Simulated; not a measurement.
# K2Br2S2, r2SCAN: a self-consistent calculation at fixed positions

Program: an electronic-structure code (development build), plane waves with its own PAW datasets. The cell is a known structure type with other elements put in, then strained and with its atoms displaced. It was generated, and needn't be a real material.

## Input

Lengths are in Å, energies in eV and positions fractional. Keys for the starting density, mixing and convergence are left out.

```yaml
crystal:
  lattice:
    - [6.610774, -0.004139, 0.010331]
    - [-0.002837, 4.526484, 0.010523]
    - [-0.200314, 0.021617, 9.297786]
  atoms:
    - { symbol: K, position: [0.055409, 0.230347, 0.199483] }
    - { symbol: K, position: [0.960357, 0.710514, 0.791908] }
    - { symbol: Br, position: [0.719713, 0.255778, 0.022325] }
    - { symbol: Br, position: [0.277655, 0.733481, 0.95898] }
    - { symbol: S, position: [0.326423, 0.228571, 0.374799] }
    - { symbol: S, position: [0.658362, 0.760666, 0.637469] }
kpoints:
  mp_grid: { grid: [3, 4, 2], shift: [0.5, 0.5, 0.5] }
magnetization:
  spin_polarized: false
scf:
  occupations: { method: fermi_dirac, width: 0.0276 }
  lower_state_search: "off"
hamiltonian:
  pseudopotentials: { kind: paw }
  xc: r2scan
basis:
  ecutwfc: 500
```

## Result

- Free energy: -10479.6293 eV per cell, -1746.6049 eV per atom (its zero depends on the PAW datasets)
- Energy extrapolated to zero smearing: -10479.6071 eV per cell
- Valence electrons: 44
- k-points at the start of the run: 12
- Spin: not polarised

Electrons near each atom are the smooth valence density's integral over a sphere (radii in Å: K 1.40, Br 1.40, S 1.32). The spheres may overlap, only waves up to 11 Å⁻¹ are summed, and the values aren't ionic charges.

| Atom | Electrons |
|---|---|
| K 1 | 7.98 |
| K 2 | 8.01 |
| Br 3 | 5.99 |
| Br 4 | 6.01 |
| S 5 | 4.90 |
| S 6 | 4.87 |

Long-wave Fourier components of the smooth valence density, as its integral over the cell times exp(-iG·r), in electrons:

| h k l | d, Å | Re | Im |
|---|---|---|---|
| 0 0 1 | 9.298 | 9.88 | 1.16 |
| 1 0 0 | 6.609 | 7.08 | -0.97 |
| 1 0 -1 | 5.439 | 13.0 | 0.37 |
| 1 0 1 | 5.337 | -2.64 | 0.03 |
| 0 0 2 | 4.649 | -2.73 | 0.55 |
| 0 1 0 | 4.526 | -0.65 | -0.17 |
| 0 1 1 | 4.077 | -20.4 | -2.77 |
| 0 1 -1 | 4.062 | 17.8 | 2.20 |
| 1 0 -2 | 3.839 | -17.7 | 0.56 |
| 1 0 2 | 3.767 | -2.91 | -0.02 |
| 1 -1 0 | 3.737 | 0.61 | -0.37 |
| 1 1 0 | 3.733 | -2.54 | -0.75 |
| 1 -1 -1 | 3.485 | -16.9 | 3.07 |
| 1 1 -1 | 3.473 | 17.9 | 1.10 |

This state isn't known to be the ground state.
